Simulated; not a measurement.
# Hg2Ge4S8, r2SCAN: a self-consistent calculation at fixed positions

Program: an electronic-structure code (development build), plane waves with its own PAW datasets. The cell is a known structure type with other elements put in, at an estimated volume. It was generated, and needn't be a real material.

## Input

Lengths are in Å, energies in eV and positions fractional. Keys for the starting density, mixing and convergence are left out.

```yaml
crystal:
  lattice:
    - [0.0, 5.255187, 5.255187]
    - [5.255187, 0.0, 5.255187]
    - [5.255187, 5.255187, 0.0]
  atoms:
    - { symbol: Hg, position: [0.0, 0.0, 0.0] }
    - { symbol: Hg, position: [0.25, 0.25, 0.25] }
    - { symbol: Ge, position: [0.625, 0.625, 0.625] }
    - { symbol: Ge, position: [0.125, 0.625, 0.625] }
    - { symbol: Ge, position: [0.625, 0.625, 0.125] }
    - { symbol: Ge, position: [0.625, 0.125, 0.625] }
    - { symbol: S, position: [0.388, 0.388, 0.388] }
    - { symbol: S, position: [0.414, 0.862, 0.862] }
    - { symbol: S, position: [0.388, 0.388, 0.836] }
    - { symbol: S, position: [0.862, 0.414, 0.862] }
    - { symbol: S, position: [0.836, 0.388, 0.388] }
    - { symbol: S, position: [0.862, 0.862, 0.862] }
    - { symbol: S, position: [0.388, 0.836, 0.388] }
    - { symbol: S, position: [0.862, 0.862, 0.414] }
kpoints:
  mp_grid: { grid: [3, 3, 3], shift: [0.0, 0.0, 0.0] }
magnetization:
  spin_polarized: false
scf:
  occupations: { method: fermi_dirac, width: 0.0153 }
  lower_state_search: "off"
hamiltonian:
  pseudopotentials: { kind: paw }
  xc: r2scan
total_charge: 1
basis:
  ecutwfc: 500
```

## Result

- Free energy: -52123.8491 eV per cell, -3723.1321 eV per atom (its zero depends on the PAW datasets)
- Energy extrapolated to zero smearing: -52123.8467 eV per cell
- Valence electrons: 143
- k-points at the start of the run: 4
- Spin: not polarised

Electrons near each atom are the smooth valence density's integral over a sphere (radii in Å: Hg 1.40, Ge 1.40, S 1.32). The spheres may overlap, only waves up to 11 Å⁻¹ are summed, and the values aren't ionic charges.

| Atom | Electrons |
|---|---|
| Hg 1 | 18.60 |
| Hg 2 | 18.60 |
| Ge 3 | 12.86 |
| Ge 4 | 12.86 |
| Ge 5 | 12.86 |
| Ge 6 | 12.86 |
| S 7 | 5.33 |
| S 8 | 5.33 |
| S 9 | 5.33 |
| S 10 | 5.33 |
| S 11 | 5.33 |
| S 12 | 5.33 |
| S 13 | 5.33 |
| S 14 | 5.33 |

Long-wave Fourier components of the smooth valence density, as its integral over the cell times exp(-iG·r), in electrons:

| h k l | d, Å | Re | Im |
|---|---|---|---|
| 0 0 1 | 6.068 | -3.38 | 3.38 |
| 0 1 0 | 6.068 | -3.38 | 3.38 |
| 1 0 0 | 6.068 | -3.38 | 3.38 |
| 1 1 1 | 6.068 | -3.38 | -3.38 |
| 0 1 -1 | 3.716 | 29.6 | 0.00 |
| 1 0 -1 | 3.716 | 29.6 | 0.00 |
| 1 1 2 | 3.716 | 29.6 | 0.00 |
| 1 2 1 | 3.716 | 29.6 | 0.00 |
| 1 -1 0 | 3.716 | 29.6 | 0.00 |
| 2 1 1 | 3.716 | 29.6 | 0.00 |
| 0 1 2 | 3.169 | 26.3 | 26.3 |
| 0 2 1 | 3.169 | 26.3 | 26.3 |
| 1 0 2 | 3.169 | 26.3 | 26.3 |
| 1 1 -1 | 3.169 | 26.3 | -26.3 |

This state isn't known to be the ground state.
